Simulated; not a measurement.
# Te4Na8, BLYP: a self-consistent calculation at fixed positions

Program: an electronic-structure code (development build), plane waves with its own PAW datasets. The cell is a known structure type with other elements put in, at an estimated volume, with no exact symmetry. It was generated, and needn't be a real material.

## Input

Lengths are in Å, energies in eV and positions fractional. Keys for the starting density, mixing and convergence are left out.

```yaml
crystal:
  lattice:
    - [6.97916575, 0.04063942, 0.0090688]
    - [0.02496441, 4.24572386, 0.01226709]
    - [0.01085062, 0.02389332, 8.28913007]
  atoms:
    - { symbol: Te, position: [0.235969, 0.235592, 0.897037] }
    - { symbol: Te, position: [0.251857, 0.7875, 0.389751] }
    - { symbol: Te, position: [0.760011, 0.257445, 0.601691] }
    - { symbol: Te, position: [0.745291, 0.713305, 0.111814] }
    - { symbol: Na, position: [0.145185, 0.250964, 0.576758] }
    - { symbol: Na, position: [0.369584, 0.762863, 0.079262] }
    - { symbol: Na, position: [0.640106, 0.246563, 0.922438] }
    - { symbol: Na, position: [0.843431, 0.733628, 0.433024] }
    - { symbol: Na, position: [0.016963, 0.253796, 0.186924] }
    - { symbol: Na, position: [0.478635, 0.742756, 0.678299] }
    - { symbol: Na, position: [0.516969, 0.210491, 0.317692] }
    - { symbol: Na, position: [0.981724, 0.734618, 0.814363] }
kpoints:
  mp_grid: { grid: [3, 4, 2], shift: [0.0, 0.0, 0.5] }
magnetization:
  spin_polarized: false
scf:
  occupations: { method: fermi_dirac }
  lower_state_search: "off"
hamiltonian:
  pseudopotentials: { kind: paw }
  xc: blyp
basis:
  ecutwfc: 420
```

## Result

- Free energy: -39910.0029 eV per cell, -3325.8336 eV per atom (its zero depends on the PAW datasets)
- Energy extrapolated to zero smearing: -39910.0029 eV per cell
- Valence electrons: 136
- k-points at the start of the run: 12
- Spin: not polarised

Electrons near each atom are the smooth valence density's integral over a sphere (radii in Å: Te 1.40, Na 1.40). The spheres may overlap, only waves up to 11 Å⁻¹ are summed, and the values aren't ionic charges.

| Atom | Electrons |
|---|---|
| Te 1 | 14.44 |
| Te 2 | 14.46 |
| Te 3 | 14.48 |
| Te 4 | 14.46 |
| Na 5 | 8.67 |
| Na 6 | 8.67 |
| Na 7 | 8.60 |
| Na 8 | 8.70 |
| Na 9 | 8.43 |
| Na 10 | 8.40 |
| Na 11 | 8.47 |
| Na 12 | 8.43 |

Long-wave Fourier components of the smooth valence density, as its integral over the cell times exp(-iG·r), in electrons:

| h k l | d, Å | Re | Im |
|---|---|---|---|
| 0 0 1 | 8.289 | -1.05 | -1.02 |
| 1 0 0 | 6.979 | 0.33 | 0.53 |
| 1 0 1 | 5.345 | -4.35 | 1.47 |
| 1 0 -1 | 5.332 | -4.87 | -3.19 |
| 0 1 0 | 4.245 | 1.15 | -0.47 |
| 0 0 2 | 4.144 | 8.56 | -0.80 |
| 0 1 1 | 3.788 | 12.5 | -2.43 |
| 0 1 -1 | 3.770 | -17.1 | 1.64 |
| 1 1 0 | 3.646 | -3.79 | -10.5 |
| 1 -1 0 | 3.608 | -2.41 | -4.26 |
| 1 0 2 | 3.567 | 21.7 | 1.45 |
| 1 0 -2 | 3.559 | -22.6 | 0.58 |
| 2 0 0 | 3.489 | -21.6 | -0.65 |
| 1 1 1 | 3.345 | -16.8 | 1.52 |

This state isn't known to be the ground state.
